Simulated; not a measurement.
# Be2F2, PBE: a self-consistent calculation at fixed positions

Program: an electronic-structure code (development build), plane waves with its own PAW datasets. The cell is a known structure type with other elements put in, then strained and with its atoms displaced. It was generated, and needn't be a real material.

## Input

Lengths are in Å, energies in eV and positions fractional. Keys for the starting density, mixing and convergence are left out.

```yaml
crystal:
  lattice:
    - [1.459124, 2.543012, 0.001453]
    - [-1.474951, 2.552149, 0.011417]
    - [-0.016248, 0.012117, 4.739963]
  atoms:
    - { symbol: Be, position: [0.302259, 0.341856, 0.535052] }
    - { symbol: Be, position: [0.682866, 0.67442, 0.001287] }
    - { symbol: F, position: [0.321904, 0.336494, 0.880877] }
    - { symbol: F, position: [0.675547, 0.646169, 0.372568] }
kpoints:
  mp_grid: { grid: [7, 7, 4], shift: [0.0, 0.0, 0.5] }
magnetization:
  spin_polarized: false
scf:
  occupations: { method: fermi_dirac }
  lower_state_search: "off"
hamiltonian:
  pseudopotentials: { kind: paw }
  xc: pbe
basis:
  ecutwfc: 420
```

## Result

- Free energy: -1799.6884 eV per cell, -449.9221 eV per atom (its zero depends on the PAW datasets)
- Energy extrapolated to zero smearing: -1799.6727 eV per cell
- Valence electrons: 18
- k-points at the start of the run: 98
- Spin: not polarised

Electrons near each atom are the smooth valence density's integral over a sphere (radii in Å: Be 1.31, F 0.96). The spheres may overlap, only waves up to 11 Å⁻¹ are summed, and the values aren't ionic charges.

| Atom | Electrons |
|---|---|
| Be 1 | 2.79 |
| Be 2 | 2.77 |
| F 3 | 6.81 |
| F 4 | 6.76 |

Long-wave Fourier components of the smooth valence density, as its integral over the cell times exp(-iG·r), in electrons:

| h k l | d, Å | Re | Im |
|---|---|---|---|
| 0 0 1 | 4.740 | 0.21 | 0.03 |
| 0 1 0 | 2.549 | -5.64 | -0.25 |
| 1 1 0 | 2.547 | -5.01 | -0.32 |
| 1 0 0 | 2.536 | -4.41 | -0.01 |
| 0 0 2 | 2.370 | 0.49 | 9.07 |
| 0 1 1 | 2.253 | 5.32 | -4.67 |
| 1 1 1 | 2.249 | -5.86 | 5.04 |
| 1 1 -1 | 2.239 | 4.96 | 5.58 |
| 1 0 -1 | 2.239 | -5.62 | -5.56 |
| 0 1 -1 | 2.237 | -4.92 | -5.38 |
| 1 0 1 | 2.233 | 5.50 | -5.33 |
| 0 1 2 | 1.743 | 0.17 | -4.09 |
| 1 1 2 | 1.740 | 0.13 | -2.99 |
| 1 0 -2 | 1.734 | -0.06 | 2.64 |

This state isn't known to be the ground state.
